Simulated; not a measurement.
# BaPr2CoO5, r2SCAN: a self-consistent calculation at fixed positions

Program: an electronic-structure code (development build), plane waves with its own PAW datasets. The cell is a slab in vacuum. It was generated, and needn't be a real material.

## Input

Lengths are in Å, energies in eV and positions fractional. Keys for the starting density, mixing and convergence are left out.

```yaml
crystal:
  lattice:
    - [6.847184, 0.0, 0.0]
    - [-0.789428, 8.737066, 0.0]
    - [0.0, 0.0, 18.94092731]
  atoms:
    - { symbol: Ba, position: [0.969535, 0.005368, 0.44876367] }
    - { symbol: Pr, position: [0.864346, 0.443481, 0.51717957] }
    - { symbol: Pr, position: [0.358698, 0.329748, 0.47192638] }
    - { symbol: Co, position: [0.764918, 0.760267, 0.55123633] }
    - { symbol: O, position: [0.315513, 0.097306, 0.53428793] }
    - { symbol: O, position: [0.668694, 0.225002, 0.47801726] }
    - { symbol: O, position: [0.925136, 0.661784, 0.46155604] }
    - { symbol: O, position: [0.549743, 0.546032, 0.51242973] }
    - { symbol: O, position: [0.590852, 0.872229, 0.50330546] }
kpoints:
  mp_grid: { grid: [3, 2, 1], shift: [0.0, 0.0, 0.0] }
magnetization:
  spin_polarized: false
scf:
  occupations: { method: fermi_dirac }
  lower_state_search: standard
hamiltonian:
  pseudopotentials: { kind: paw }
  xc: r2scan
efield:
  axis: 3
  dipole_correction: true
  amplitude: 0.177
basis:
  ecutwfc: 500
```

## Result

- Free energy: -27829.0853 eV per cell, -3092.1206 eV per atom (its zero depends on the PAW datasets)
- Energy extrapolated to zero smearing: -27828.7267 eV per cell
- Valence electrons: 83
- k-points at the start of the run: 4
- Spin: not polarised

Electrons near each atom are the smooth valence density's integral over a sphere (radii in Å: Ba 1.40, Pr 1.40, Co 1.39, O 0.95). The spheres may overlap, only waves up to 11 Å⁻¹ are summed, and the values aren't ionic charges.

| Atom | Electrons |
|---|---|
| Ba 1 | 7.30 |
| Pr 2 | 10.48 |
| Pr 3 | 10.42 |
| Co 4 | 16.33 |
| O 5 | 5.41 |
| O 6 | 5.53 |
| O 7 | 5.53 |
| O 8 | 5.51 |
| O 9 | 5.41 |

Long-wave Fourier components of the smooth valence density, as its integral over the cell times exp(-iG·r), in electrons:

| h k l | d, Å | Re | Im |
|---|---|---|---|
| 0 0 1 | 18.941 | -79.8 | 1.10 |
| 0 0 2 | 9.470 | 70.8 | -2.35 |
| 0 1 0 | 8.737 | -5.32 | 3.88 |
| 0 1 1 | 7.934 | 0.11 | -4.22 |
| 0 1 -1 | 7.934 | 11.0 | -2.55 |
| 1 0 0 | 6.819 | -1.60 | 24.3 |
| 0 1 2 | 6.422 | 3.88 | 3.31 |
| 0 1 -2 | 6.422 | -16.2 | 0.58 |
| 1 0 1 | 6.416 | -2.07 | -25.3 |
| 1 0 -1 | 6.416 | 6.32 | -21.2 |
| 0 0 3 | 6.314 | -57.9 | 3.68 |
| 1 -1 0 | 5.627 | 22.7 | -13.2 |
| 1 0 2 | 5.534 | 4.24 | 23.9 |
| 1 0 -2 | 5.534 | -11.3 | 16.8 |

This state isn't known to be the ground state.
